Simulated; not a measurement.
# Cr2V4O8, PBE: a self-consistent calculation at fixed positions

Program: an electronic-structure code (development build), plane waves with its own PAW datasets. The cell is a known structure type with other elements put in, at an estimated volume. It was generated, and needn't be a real material.

## Input

Lengths are in Å, energies in eV and positions fractional. Keys for the starting density, mixing and convergence are left out.

```yaml
crystal:
  lattice:
    - [0.0, 4.07526256, 4.07526256]
    - [4.07526256, 0.0, 4.07526256]
    - [4.07526256, 4.07526256, 0.0]
  atoms:
    - { symbol: Cr, position: [0.0, 0.0, 0.0], spin: 3.0 }
    - { symbol: Cr, position: [0.25, 0.25, 0.25], spin: 3.0 }
    - { symbol: V, position: [0.625, 0.625, 0.625], spin: -2.0 }
    - { symbol: V, position: [0.125, 0.625, 0.625], spin: 2.0 }
    - { symbol: V, position: [0.625, 0.625, 0.125], spin: -2.0 }
    - { symbol: V, position: [0.625, 0.125, 0.625], spin: 2.0 }
    - { symbol: O, position: [0.394, 0.394, 0.394] }
    - { symbol: O, position: [0.432, 0.856, 0.856] }
    - { symbol: O, position: [0.394, 0.394, 0.818] }
    - { symbol: O, position: [0.856, 0.432, 0.856] }
    - { symbol: O, position: [0.818, 0.394, 0.394] }
    - { symbol: O, position: [0.856, 0.856, 0.856] }
    - { symbol: O, position: [0.394, 0.818, 0.394] }
    - { symbol: O, position: [0.856, 0.856, 0.432] }
kpoints:
  mp_grid: { grid: [4, 4, 4], shift: [0.0, 0.0, 0.0] }
magnetization:
  spin_polarized: true
scf:
  occupations: { method: fermi_dirac }
hamiltonian:
  pseudopotentials: { kind: paw }
  xc: pbe
total_charge: -1
basis:
  ecutwfc: 420
```

## Result

- Free energy: -22934.1108 eV per cell, -1638.1508 eV per atom (its zero depends on the PAW datasets)
- Energy extrapolated to zero smearing: -22933.9480 eV per cell
- Valence electrons: 129
- k-points at the start of the run: 18
- Spin: collinear
- Total spin moment of the cell: about 8.4 μB

Electrons near each atom are the smooth valence density's integral over a sphere (radii in Å: Cr 1.40, V 1.40, O 0.95). The spheres may overlap, only waves up to 11 Å⁻¹ are summed, and the values aren't ionic charges. The spin moments are the program's own, from other spheres that don't overlap.

| Atom | Electrons | Spin moment, μB |
|---|---|---|
| Cr 1 | 13.59 | 3.02 |
| Cr 2 | 13.59 | 3.02 |
| V 3 | 14.09 | -1.11 |
| V 4 | 14.07 | 1.23 |
| V 5 | 14.09 | -1.11 |
| V 6 | 14.07 | 1.23 |
| O 7 | 5.92 | 0.01 |
| O 8 | 5.92 | 0.01 |
| O 9 | 5.92 | 0.01 |
| O 10 | 5.92 | 0.01 |
| O 11 | 5.92 | 0.01 |
| O 12 | 5.92 | 0.01 |
| O 13 | 5.92 | 0.01 |
| O 14 | 5.92 | 0.01 |

Long-wave Fourier components of the smooth valence density, as its integral over the cell times exp(-iG·r), in electrons:

| h k l | d, Å | Re | Im |
|---|---|---|---|
| 0 0 1 | 4.706 | -8.66 | 8.66 |
| 0 1 0 | 4.706 | -8.67 | 8.67 |
| 1 0 0 | 4.706 | -8.67 | 8.67 |
| 1 1 1 | 4.706 | -8.66 | -8.66 |
| 1 1 0 | 4.075 | 0.00 | -0.02 |
| 0 1 -1 | 2.882 | 20.3 | 0.00 |
| 1 0 -1 | 2.882 | 20.3 | 0.00 |
| 1 1 2 | 2.882 | 20.3 | 0.00 |
| 1 2 1 | 2.882 | 20.3 | 0.00 |
| 1 -1 0 | 2.882 | 20.3 | 0.00 |
| 2 1 1 | 2.882 | 20.3 | 0.00 |
| 0 1 2 | 2.458 | 16.9 | 16.9 |
| 0 2 1 | 2.458 | 16.9 | 16.9 |
| 1 0 2 | 2.458 | 16.9 | 16.9 |

This state isn't known to be the ground state.
